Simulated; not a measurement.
# C8Ca4, LDA: a self-consistent calculation at fixed positions

Program: an electronic-structure code (development build), plane waves with its own PAW datasets. The cell is strained, with displaced atoms. It was generated, and needn't be a real material.

## Input

Lengths are in Å, energies in eV and positions fractional. Keys for the starting density, mixing and convergence are left out.

```yaml
crystal:
  lattice:
    - [4.08276568, 5.87530941, -0.04186684]
    - [4.15719903, -5.94262089, -0.05466453]
    - [0.21136763, 0.22723899, -3.97717911]
  atoms:
    - { symbol: C, position: [0.31106047, 0.06466621, 0.79857199] }
    - { symbol: C, position: [0.69170405, 0.94326787, 0.19144185] }
    - { symbol: Ca, position: [0.50887678, 0.22453361, 0.28575342] }
    - { symbol: Ca, position: [0.484932, 0.76501889, 0.70908748] }
    - { symbol: Ca, position: [0.98631316, 0.7613492, 0.19423693] }
    - { symbol: Ca, position: [0.01572484, 0.22324702, 0.77442104] }
    - { symbol: C, position: [0.18835053, 0.94213251, 0.69782551] }
    - { symbol: C, position: [0.81350928, 0.06484582, 0.30954309] }
    - { symbol: C, position: [0.75182387, 0.42741605, 0.68644281] }
    - { symbol: C, position: [0.25836975, 0.57208511, 0.3134577] }
    - { symbol: C, position: [0.74644767, 0.56404414, 0.80871571] }
    - { symbol: C, position: [0.24867974, 0.42878776, 0.18791217] }
kpoints:
  mp_grid: { grid: [3, 3, 5], shift: [0.0, 0.5, 0.5] }
magnetization:
  spin_polarized: false
scf:
  occupations: { method: fermi_dirac, width: 0.0278 }
  lower_state_search: "off"
hamiltonian:
  pseudopotentials: { kind: paw }
  xc: lda
basis:
  ecutwfc: 420
```

## Result

- Free energy: -9028.3911 eV per cell, -752.3659 eV per atom (its zero depends on the PAW datasets)
- Energy extrapolated to zero smearing: -9028.3911 eV per cell
- Valence electrons: 72
- k-points at the start of the run: 23
- Spin: not polarised

Electrons near each atom are the smooth valence density's integral over a sphere (radii in Å: C 1.06, Ca 1.40). The spheres may overlap, only waves up to 11 Å⁻¹ are summed, and the values aren't ionic charges.

| Atom | Electrons |
|---|---|
| C 1 | 4.65 |
| C 2 | 4.56 |
| Ca 3 | 8.46 |
| Ca 4 | 8.45 |
| Ca 5 | 8.44 |
| Ca 6 | 8.47 |
| C 7 | 4.64 |
| C 8 | 4.57 |
| C 9 | 4.58 |
| C 10 | 4.54 |
| C 11 | 4.59 |
| C 12 | 4.52 |

Long-wave Fourier components of the smooth valence density, as its integral over the cell times exp(-iG·r), in electrons:

| h k l | d, Å | Re | Im |
|---|---|---|---|
| 0 1 0 | 6.804 | 4.48 | -0.33 |
| 1 0 0 | 6.689 | -0.10 | -0.40 |
| 1 -1 0 | 5.899 | 0.24 | -0.05 |
| 1 1 0 | 4.111 | 0.08 | -0.22 |
| 0 0 1 | 3.975 | -0.07 | 0.46 |
| 1 -2 0 | 3.573 | 0.23 | 0.67 |
| 1 0 1 | 3.552 | 5.95 | 0.56 |
| 2 -1 0 | 3.523 | 7.11 | -0.60 |
| 0 1 1 | 3.464 | -0.03 | 1.29 |
| 0 2 0 | 3.402 | -9.62 | -2.16 |
| 0 1 -1 | 3.401 | -0.08 | 0.77 |
| 1 -1 1 | 3.386 | -0.65 | -0.46 |
| 2 0 0 | 3.345 | 5.67 | 0.61 |
| 1 0 -1 | 3.296 | 2.98 | -0.21 |

This state isn't known to be the ground state.
